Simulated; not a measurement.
# As2Zr2Be2, a composed functional: a self-consistent calculation at fixed positions

Program: an electronic-structure code (development build), plane waves with its own PAW datasets. The cell is a known structure type with other elements put in, at an estimated volume, with no exact symmetry. It was generated, and needn't be a real material.

## Input

Lengths are in Å, energies in eV and positions fractional. Keys for the starting density, mixing and convergence are left out.

```yaml
crystal:
  lattice:
    - [3.96920803, -0.02495813, 0.0366038]
    - [-0.02495813, 3.91663644, -0.02447977]
    - [0.06071958, -0.04060868, 6.641727]
  atoms:
    - { symbol: As, position: [0.005819, 0.505706, 0.775542] }
    - { symbol: As, position: [0.491796, 0.992402, 0.231826] }
    - { symbol: Zr, position: [0.982487, 0.498131, 0.366239] }
    - { symbol: Zr, position: [0.504732, 0.970885, 0.631071] }
    - { symbol: Be, position: [0.040258, 0.005377, 0.006136] }
    - { symbol: Be, position: [0.465632, 0.546445, 0.020345] }
kpoints:
  mp_grid: { grid: [5, 5, 3], shift: [0.0, 0.0, 0.5] }
magnetization:
  spin_polarized: false
scf:
  occupations: { method: fermi_dirac }
  lower_state_search: "off"
hamiltonian:
  pseudopotentials: { kind: paw }
  xc: { exchange: r2scan, correlation: pbe }
basis:
  ecutwfc: 500
```

## Result

- Free energy: -18305.7873 eV per cell, -3050.9646 eV per atom (its zero depends on the PAW datasets)
- Energy extrapolated to zero smearing: -18305.7210 eV per cell
- Valence electrons: 58
- k-points at the start of the run: 38
- Spin: not polarised

Electrons near each atom are the smooth valence density's integral over a sphere (radii in Å: As 1.40, Zr 1.40, Be 1.31). The spheres may overlap, only waves up to 11 Å⁻¹ are summed, and the values aren't ionic charges.

| Atom | Electrons |
|---|---|
| As 1 | 14.29 |
| As 2 | 14.40 |
| Zr 3 | 9.98 |
| Zr 4 | 9.98 |
| Be 5 | 1.72 |
| Be 6 | 1.78 |

Long-wave Fourier components of the smooth valence density, as its integral over the cell times exp(-iG·r), in electrons:

| h k l | d, Å | Re | Im |
|---|---|---|---|
| 0 0 1 | 6.641 | -6.94 | -0.47 |
| 1 0 0 | 3.969 | -0.03 | -0.41 |
| 0 1 0 | 3.916 | -0.12 | 2.59 |
| 1 0 1 | 3.434 | 0.84 | 10.5 |
| 0 1 -1 | 3.391 | 0.34 | 11.1 |
| 1 0 -1 | 3.380 | 0.40 | -12.8 |
| 0 1 1 | 3.355 | -1.28 | -12.1 |
| 0 0 2 | 3.320 | -20.3 | 0.68 |
| 1 -1 0 | 2.805 | -29.2 | 0.74 |
| 1 1 0 | 2.770 | -28.8 | -1.94 |
| 1 -1 1 | 2.604 | 3.37 | -0.14 |
| 1 0 2 | 2.570 | -0.36 | 15.0 |
| 1 -1 -1 | 2.564 | 5.45 | -0.41 |
| 1 1 1 | 2.560 | 3.00 | 0.81 |

This state isn't known to be the ground state.
